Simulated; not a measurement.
# Ti2F4Be2S2, PBE: a self-consistent calculation at fixed positions

Program: an electronic-structure code (development build), plane waves with its own PAW datasets. The cell is a stack of two films. It was generated, and needn't be a real material.

## Input

Lengths are in Å, energies in eV and positions fractional. Keys for the starting density, mixing and convergence are left out.

```yaml
crystal:
  lattice:
    - [3.546482, 0.002944, -0.007619]
    - [0.002944, 3.521263, 0.009217]
    - [-0.022751, 0.027522, 10.535171]
  atoms:
    - { symbol: Ti, position: [0.177647, 0.432588, 0.061786] }
    - { symbol: Ti, position: [0.682492, 0.932403, 0.321295] }
    - { symbol: F, position: [0.188725, 0.951669, 0.195985] }
    - { symbol: F, position: [0.715302, 0.421137, 0.458685] }
    - { symbol: F, position: [0.699527, 0.446732, 0.192784] }
    - { symbol: F, position: [0.209314, 0.924769, 0.455229] }
    - { symbol: Be, position: [0.357906, 0.000795, 0.698438] }
    - { symbol: Be, position: [0.835849, 0.502431, 0.921625] }
    - { symbol: S, position: [0.819396, 0.995007, 0.592632] }
    - { symbol: S, position: [0.331205, 0.512366, 0.811442] }
kpoints:
  mp_grid: { grid: [5, 5, 2], shift: [0.0, 0.0, 0.0] }
magnetization:
  spin_polarized: false
scf:
  occupations: { method: fermi_dirac }
  lower_state_search: "off"
hamiltonian:
  pseudopotentials: { kind: paw }
  xc: pbe
basis:
  ecutwfc: 420
```

## Result

- Free energy: -10222.4766 eV per cell, -1022.2477 eV per atom (its zero depends on the PAW datasets)
- Energy extrapolated to zero smearing: -10222.3197 eV per cell
- Valence electrons: 68
- k-points at the start of the run: 26
- Spin: not polarised

Electrons near each atom are the smooth valence density's integral over a sphere (radii in Å: Ti 1.40, F 0.96, Be 1.31, S 1.32). The spheres may overlap, only waves up to 11 Å⁻¹ are summed, and the values aren't ionic charges.

| Atom | Electrons |
|---|---|
| Ti 1 | 10.91 |
| Ti 2 | 10.66 |
| F 3 | 6.74 |
| F 4 | 6.67 |
| F 5 | 6.74 |
| F 6 | 6.70 |
| Be 7 | 2.41 |
| Be 8 | 2.51 |
| S 9 | 5.40 |
| S 10 | 5.50 |

Long-wave Fourier components of the smooth valence density, as its integral over the cell times exp(-iG·r), in electrons:

| h k l | d, Å | Re | Im |
|---|---|---|---|
| 0 0 1 | 10.535 | -4.52 | -20.1 |
| 0 0 2 | 5.268 | 0.64 | -1.58 |
| 1 0 0 | 3.546 | 0.58 | 0.55 |
| 0 1 0 | 3.521 | -0.10 | 0.05 |
| 0 0 3 | 3.512 | -8.41 | -6.08 |
| 1 0 -1 | 3.365 | -1.46 | -12.3 |
| 1 0 1 | 3.357 | 8.38 | -11.7 |
| 0 1 1 | 3.345 | -13.1 | -9.04 |
| 0 1 -1 | 3.334 | -15.7 | 0.30 |
| 1 0 -2 | 2.948 | 11.8 | 0.52 |
| 1 0 2 | 2.936 | -0.33 | -11.2 |
| 0 1 2 | 2.934 | -11.7 | 1.05 |
| 0 1 -2 | 2.920 | -2.49 | -9.16 |
| 0 0 4 | 2.634 | 3.87 | 3.47 |

This state isn't known to be the ground state.
